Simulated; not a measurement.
# Hg6Pd6, r2SCAN: a self-consistent calculation at fixed positions

Program: an electronic-structure code (development build), plane waves with its own PAW datasets. The cell is a slab in vacuum. It was generated, and needn't be a real material.

## Input

Lengths are in Å, energies in eV and positions fractional. Keys for the starting density, mixing and convergence are left out.

```yaml
crystal:
  lattice:
    - [2.995295, 0.0, 0.0]
    - [0.04602, -3.696681, 0.0]
    - [0.0, 0.0, 33.4022431]
  atoms:
    - { symbol: Hg, position: [0.995998, 0.998688, 0.29860216] }
    - { symbol: Hg, position: [0.010296, 0.990927, 0.38778469] }
    - { symbol: Hg, position: [0.008333, 0.979992, 0.47782662] }
    - { symbol: Hg, position: [0.019259, 0.00289, 0.56608154] }
    - { symbol: Hg, position: [0.021193, 0.971052, 0.65534078] }
    - { symbol: Hg, position: [0.036398, 0.957536, 0.74552607] }
    - { symbol: Pd, position: [0.509733, 0.497435, 0.25447393] }
    - { symbol: Pd, position: [0.509449, 0.493018, 0.3433209] }
    - { symbol: Pd, position: [0.51422, 0.486576, 0.43232209] }
    - { symbol: Pd, position: [0.520142, 0.478471, 0.52281349] }
    - { symbol: Pd, position: [0.504029, 0.470577, 0.61048177] }
    - { symbol: Pd, position: [0.51707, 0.467794, 0.69990918] }
kpoints:
  mp_grid: { grid: [6, 5, 1], shift: [0.0, 0.0, 0.0] }
magnetization:
  spin_polarized: false
scf:
  occupations: { method: fermi_dirac }
  lower_state_search: "off"
hamiltonian:
  pseudopotentials: { kind: paw }
  xc: r2scan
efield:
  axis: 3
  dipole_correction: true
basis:
  ecutwfc: 500
```

## Result

- Free energy: -124882.1007 eV per cell, -10406.8417 eV per atom (its zero depends on the PAW datasets)
- Energy extrapolated to zero smearing: -124882.0318 eV per cell
- Valence electrons: 228
- k-points at the start of the run: 16
- Spin: not polarised

Electrons near each atom are the smooth valence density's integral over a sphere (radii in Å: Hg 1.40, Pd 1.40). The spheres may overlap, only waves up to 11 Å⁻¹ are summed, and the values aren't ionic charges.

| Atom | Electrons |
|---|---|
| Hg 1 | 18.74 |
| Hg 2 | 18.78 |
| Hg 3 | 18.77 |
| Hg 4 | 18.81 |
| Hg 5 | 18.77 |
| Hg 6 | 18.61 |
| Pd 7 | 17.15 |
| Pd 8 | 17.37 |
| Pd 9 | 17.36 |
| Pd 10 | 17.39 |
| Pd 11 | 17.38 |
| Pd 12 | 17.34 |

Long-wave Fourier components of the smooth valence density, as its integral over the cell times exp(-iG·r), in electrons:

| h k l | d, Å | Re | Im |
|---|---|---|---|
| 0 0 1 | 33.402 | -135 | 0.59 |
| 0 0 2 | 16.701 | -14.7 | 0.00 |
| 0 0 3 | 11.134 | 42.2 | 0.24 |
| 0 0 4 | 8.351 | 14.3 | -1.71 |
| 0 0 5 | 6.680 | -22.2 | 1.51 |
| 0 0 6 | 5.567 | -14.0 | 0.18 |
| 0 0 7 | 4.772 | 13.5 | 0.31 |
| 0 0 8 | 4.175 | 12.7 | -2.39 |
| 0 0 9 | 3.711 | -7.50 | 1.21 |
| 0 1 0 | 3.697 | 6.00 | -0.01 |
| 0 1 1 | 3.674 | -5.45 | 15.7 |
| 0 1 -1 | 3.674 | -1.99 | -11.5 |
| 0 1 2 | 3.609 | -2.00 | -0.39 |
| 0 1 -2 | 3.609 | 2.07 | -6.50 |

This state isn't known to be the ground state.
